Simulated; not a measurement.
# Nb2La3N6, PBE: a self-consistent calculation at fixed positions

Program: an electronic-structure code (development build), plane waves with its own PAW datasets. The cell is strained, with displaced atoms. It was generated, and needn't be a real material.

## Input

Lengths are in Å, energies in eV and positions fractional. Keys for the starting density, mixing and convergence are left out.

```yaml
crystal:
  lattice:
    - [-0.000733, 3.936826, 0.016197]
    - [3.956261, -0.000733, 0.002642]
    - [1.971222, 1.927942, -9.696838]
  atoms:
    - { symbol: Nb, position: [0.403692, 0.400588, 0.201363] }
    - { symbol: Nb, position: [0.598185, 0.611125, 0.797294] }
    - { symbol: La, position: [0.010126, 0.988604, 0.99549] }
    - { symbol: La, position: [0.824418, 0.830349, 0.361444] }
    - { symbol: La, position: [0.192081, 0.194531, 0.637791] }
    - { symbol: "N", position: [0.305084, 0.295016, 0.39108] }
    - { symbol: "N", position: [0.688862, 0.713365, 0.605293] }
    - { symbol: "N", position: [0.91538, 0.406836, 0.17104] }
    - { symbol: "N", position: [0.422394, 0.9077, 0.169252] }
    - { symbol: "N", position: [0.086042, 0.586009, 0.835861] }
    - { symbol: "N", position: [0.592149, 0.073449, 0.831635] }
kpoints:
  mp_grid: { grid: [5, 5, 2], shift: [0.0, 0.0, 0.5] }
magnetization:
  spin_polarized: false
scf:
  occupations: { method: fermi_dirac }
  lower_state_search: "off"
hamiltonian:
  pseudopotentials: { kind: paw }
  xc: pbe
basis:
  ecutwfc: 420
```

## Result

- Free energy: -30172.1094 eV per cell, -2742.9190 eV per atom (its zero depends on the PAW datasets)
- Energy extrapolated to zero smearing: -30172.0613 eV per cell
- Valence electrons: 89
- k-points at the start of the run: 25
- Spin: not polarised

Electrons near each atom are the smooth valence density's integral over a sphere (radii in Å: Nb 1.40, La 1.40, N 1.02). The spheres may overlap, only waves up to 11 Å⁻¹ are summed, and the values aren't ionic charges.

| Atom | Electrons |
|---|---|
| Nb 1 | 12.57 |
| Nb 2 | 12.53 |
| La 3 | 8.42 |
| La 4 | 8.36 |
| La 5 | 8.34 |
| N 6 | 5.00 |
| N 7 | 4.98 |
| N 8 | 5.06 |
| N 9 | 5.05 |
| N 10 | 5.07 |
| N 11 | 5.07 |

Long-wave Fourier components of the smooth valence density, as its integral over the cell times exp(-iG·r), in electrons:

| h k l | d, Å | Re | Im |
|---|---|---|---|
| 0 0 1 | 9.706 | 6.28 | 0.06 |
| 0 0 2 | 4.853 | -18.6 | 0.53 |
| 0 1 0 | 3.878 | -4.66 | 0.87 |
| 0 1 1 | 3.876 | -6.71 | 1.11 |
| 1 0 0 | 3.864 | -6.34 | -0.29 |
| 1 0 1 | 3.852 | -4.95 | -0.37 |
| 0 1 -1 | 3.377 | 7.32 | 0.54 |
| 1 0 -1 | 3.376 | 6.83 | 0.06 |
| 0 1 2 | 3.373 | 6.43 | 1.16 |
| 1 0 2 | 3.351 | 7.29 | 0.68 |
| 0 0 3 | 3.235 | -10.7 | 0.96 |
| 1 -1 0 | 2.791 | 16.5 | 1.28 |
| 1 1 1 | 2.790 | 16.5 | -1.29 |
| 1 0 -2 | 2.776 | 15.4 | -1.37 |

This state isn't known to be the ground state.
